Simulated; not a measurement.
# Sc4Pt6Si4, revPBE: a self-consistent calculation at fixed positions

Program: an electronic-structure code (development build), plane waves with its own PAW datasets. The cell is a slab in vacuum. It was generated, and needn't be a real material.

## Input

Lengths are in Å, energies in eV and positions fractional. Keys for the starting density, mixing and convergence are left out.

```yaml
crystal:
  lattice:
    - [6.37087, 0.0, 0.0]
    - [0.001168, -4.025068, 0.0]
    - [0.0, 0.0, 24.20887918]
  atoms:
    - { symbol: Sc, position: [0.396203, 0.987788, 0.64888916] }
    - { symbol: Sc, position: [0.628429, 0.980042, 0.52727163] }
    - { symbol: Sc, position: [0.876084, 0.024471, 0.35111084] }
    - { symbol: Sc, position: [0.099483, 0.973693, 0.45742225] }
    - { symbol: Pt, position: [0.148035, 0.486275, 0.37934766] }
    - { symbol: Pt, position: [0.802343, 0.487509, 0.43957645] }
    - { symbol: Pt, position: [0.702995, 0.43706, 0.62155261] }
    - { symbol: Pt, position: [0.330731, 0.429306, 0.55522765] }
    - { symbol: Pt, position: [0.014672, 0.962416, 0.58704051] }
    - { symbol: Pt, position: [0.51975, 0.978988, 0.41116912] }
    - { symbol: Si, position: [0.085518, 0.444541, 0.63832137] }
    - { symbol: Si, position: [0.930456, 0.487439, 0.53528331] }
    - { symbol: Si, position: [0.565877, 0.502369, 0.35439201] }
    - { symbol: Si, position: [0.436284, 0.462396, 0.46394079] }
kpoints:
  mp_grid: { grid: [3, 5, 1], shift: [0.5, 0.5, 0.0] }
magnetization:
  spin_polarized: false
scf:
  occupations: { method: cold, width: 0.0295 }
  lower_state_search: "off"
hamiltonian:
  pseudopotentials: { kind: paw }
  xc: revpbe
efield:
  axis: 3
  dipole_correction: true
basis:
  ecutwfc: 420
```

## Result

- Free energy: -86314.2891 eV per cell, -6165.3064 eV per atom (its zero depends on the PAW datasets)
- Energy extrapolated to zero smearing: -86314.2879 eV per cell
- Valence electrons: 168
- k-points at the start of the run: 8
- Spin: not polarised

Electrons near each atom are the smooth valence density's integral over a sphere (radii in Å: Sc 1.40, Pt 1.40, Si 1.40). The spheres may overlap, only waves up to 11 Å⁻¹ are summed, and the values aren't ionic charges.

| Atom | Electrons |
|---|---|
| Sc 1 | 9.46 |
| Sc 2 | 9.66 |
| Sc 3 | 9.62 |
| Sc 4 | 9.64 |
| Pt 5 | 17.04 |
| Pt 6 | 17.33 |
| Pt 7 | 17.00 |
| Pt 8 | 17.18 |
| Pt 9 | 17.33 |
| Pt 10 | 17.34 |
| Si 11 | 3.73 |
| Si 12 | 3.89 |
| Si 13 | 3.52 |
| Si 14 | 4.03 |

Long-wave Fourier components of the smooth valence density, as its integral over the cell times exp(-iG·r), in electrons:

| h k l | d, Å | Re | Im |
|---|---|---|---|
| 0 0 1 | 24.209 | -136 | -1.79 |
| 0 0 2 | 12.104 | 61.3 | 2.79 |
| 0 0 3 | 8.070 | 13.3 | -2.76 |
| 1 0 0 | 6.371 | 2.47 | 6.16 |
| 1 0 1 | 6.161 | -0.11 | -11.4 |
| 1 0 -1 | 6.161 | -3.12 | 1.75 |
| 0 0 4 | 6.052 | -52.0 | 1.98 |
| 1 0 2 | 5.638 | -3.10 | 8.12 |
| 1 0 -2 | 5.638 | 1.76 | -4.63 |
| 1 0 3 | 5.000 | 7.80 | 2.06 |
| 1 0 -3 | 5.000 | -0.84 | 0.10 |
| 0 0 5 | 4.842 | 49.8 | -0.73 |
| 1 0 4 | 4.388 | -14.9 | -10.7 |
| 1 0 -4 | 4.388 | 3.88 | 6.50 |

This state isn't known to be the ground state.
